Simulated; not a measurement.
# GdPd2Al3, PBE: a self-consistent calculation at fixed positions

Program: an electronic-structure code (development build), plane waves with its own PAW datasets. The cell is strained, with displaced atoms. It was generated, and needn't be a real material.

## Input

Lengths are in Å, energies in eV and positions fractional. Keys for the starting density, mixing and convergence are left out.

```yaml
crystal:
  lattice:
    - [5.467511, -0.036101, 0.019838]
    - [-2.76502, 4.760839, 0.052666]
    - [0.01543, 0.056207, 4.31196]
  atoms:
    - { symbol: Gd, position: [0.009038, 0.015027, 0.98926] }
    - { symbol: Pd, position: [0.320949, 0.666612, 0.011257] }
    - { symbol: Pd, position: [0.679211, 0.3369, 0.007516] }
    - { symbol: Al, position: [0.525698, 0.023017, 0.480935] }
    - { symbol: Al, position: [0.487031, 0.492444, 0.474702] }
    - { symbol: Al, position: [0.012288, 0.524475, 0.516938] }
kpoints:
  mp_grid: { grid: [4, 4, 4], shift: [0.5, 0.0, 0.5] }
magnetization:
  spin_polarized: false
scf:
  occupations: { method: fermi_dirac }
  lower_state_search: "off"
hamiltonian:
  pseudopotentials: { kind: paw }
  xc: pbe
basis:
  ecutwfc: 420
```

## Result

- Free energy: -24888.1245 eV per cell, -4148.0207 eV per atom (its zero depends on the PAW datasets)
- Energy extrapolated to zero smearing: -24887.6666 eV per cell
- Valence electrons: 63
- k-points at the start of the run: 32
- Spin: not polarised

Electrons near each atom are the smooth valence density's integral over a sphere (radii in Å: Gd 1.40, Pd 1.40, Al 1.40). The spheres may overlap, only waves up to 11 Å⁻¹ are summed, and the values aren't ionic charges.

| Atom | Electrons |
|---|---|
| Gd 1 | 15.78 |
| Pd 2 | 17.40 |
| Pd 3 | 17.41 |
| Al 4 | 2.21 |
| Al 5 | 2.18 |
| Al 6 | 2.25 |

Long-wave Fourier components of the smooth valence density, as its integral over the cell times exp(-iG·r), in electrons:

| h k l | d, Å | Re | Im |
|---|---|---|---|
| 1 -1 0 | 4.764 | -4.25 | 0.32 |
| 0 1 0 | 4.741 | -2.88 | -1.23 |
| 1 0 0 | 4.709 | -0.44 | -0.79 |
| 0 0 1 | 4.311 | 38.2 | -1.06 |
| 0 1 1 | 3.232 | -0.50 | 0.56 |
| 1 0 1 | 3.211 | 0.93 | 1.04 |
| 1 -1 -1 | 3.207 | -2.12 | -1.19 |
| 1 -1 1 | 3.186 | -1.70 | 1.74 |
| 1 0 -1 | 3.149 | 1.28 | -2.21 |
| 0 1 -1 | 3.149 | -1.14 | -2.31 |
| 1 -2 0 | 2.752 | 30.9 | 1.75 |
| 2 -1 0 | 2.733 | 30.6 | -0.05 |
| 1 1 0 | 2.721 | 30.5 | -1.47 |
| 2 -2 0 | 2.382 | 1.40 | 0.49 |

This state isn't known to be the ground state.
